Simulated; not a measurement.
# Dy2Se4Rb4, r2SCAN: a self-consistent calculation at fixed positions

Program: an electronic-structure code (development build), plane waves with its own PAW datasets. The cell is a known structure type with other elements put in, then strained and with its atoms displaced. It was generated, and needn't be a real material.

## Input

Lengths are in Å, energies in eV and positions fractional. Keys for the starting density, mixing and convergence are left out.

```yaml
crystal:
  lattice:
    - [-0.08267, 0.008469, 6.7598]
    - [7.729607, 0.04988, -0.093864]
    - [3.953209, 7.271451, -3.417758]
  atoms:
    - { symbol: Dy, position: [0.253207, 0.988844, 0.98436] }
    - { symbol: Dy, position: [0.722251, 0.025661, 0.996527] }
    - { symbol: Se, position: [0.88004, 0.290443, 0.765927] }
    - { symbol: Se, position: [0.118933, 0.731923, 0.209307] }
    - { symbol: Se, position: [0.607086, 0.065909, 0.242496] }
    - { symbol: Se, position: [0.365762, 0.910398, 0.788921] }
    - { symbol: Rb, position: [0.16318, 0.198564, 0.31003] }
    - { symbol: Rb, position: [0.831405, 0.794154, 0.716869] }
    - { symbol: Rb, position: [0.384702, 0.484652, 0.728575] }
    - { symbol: Rb, position: [0.639778, 0.526607, 0.302251] }
kpoints:
  mp_grid: { grid: [3, 3, 3], shift: [0.0, 0.5, 0.5] }
magnetization:
  spin_polarized: false
scf:
  occupations: { method: fermi_dirac }
  lower_state_search: standard
hamiltonian:
  pseudopotentials: { kind: paw }
  xc: r2scan
basis:
  ecutwfc: 500
```

## Result

- Free energy: -56265.3749 eV per cell, -5626.5375 eV per atom (its zero depends on the PAW datasets)
- Energy extrapolated to zero smearing: -56265.0277 eV per cell
- Valence electrons: 140
- k-points at the start of the run: 14
- Spin: not polarised

Electrons near each atom are the smooth valence density's integral over a sphere (radii in Å: Dy 1.40, Se 1.40, Rb 1.40). The spheres may overlap, only waves up to 11 Å⁻¹ are summed, and the values aren't ionic charges.

| Atom | Electrons |
|---|---|
| Dy 1 | 18.18 |
| Dy 2 | 18.01 |
| Se 3 | 15.13 |
| Se 4 | 15.15 |
| Se 5 | 15.09 |
| Se 6 | 15.24 |
| Rb 7 | 7.45 |
| Rb 8 | 7.46 |
| Rb 9 | 7.46 |
| Rb 10 | 7.46 |

Long-wave Fourier components of the smooth valence density, as its integral over the cell times exp(-iG·r), in electrons:

| h k l | d, Å | Re | Im |
|---|---|---|---|
| 0 0 1 | 7.250 | 37.9 | 2.83 |
| 0 1 1 | 6.857 | 43.6 | 1.17 |
| 0 1 0 | 6.783 | 46.0 | 1.35 |
| 1 0 0 | 6.132 | -5.86 | -1.14 |
| 1 0 -1 | 6.119 | -2.02 | -5.26 |
| 1 -1 -1 | 5.150 | -8.03 | -2.05 |
| 1 1 0 | 5.027 | 5.68 | -3.60 |
| 1 -1 -2 | 4.212 | 19.2 | -0.49 |
| 1 -1 0 | 4.186 | -32.7 | -3.12 |
| 1 1 1 | 4.151 | 33.1 | 4.28 |
| 0 1 2 | 4.122 | 30.1 | 3.95 |
| 1 1 -1 | 4.111 | -26.9 | -2.57 |
| 0 1 -1 | 4.074 | 29.9 | 4.34 |
| 1 0 1 | 3.937 | -2.29 | -2.56 |

This state isn't known to be the ground state.
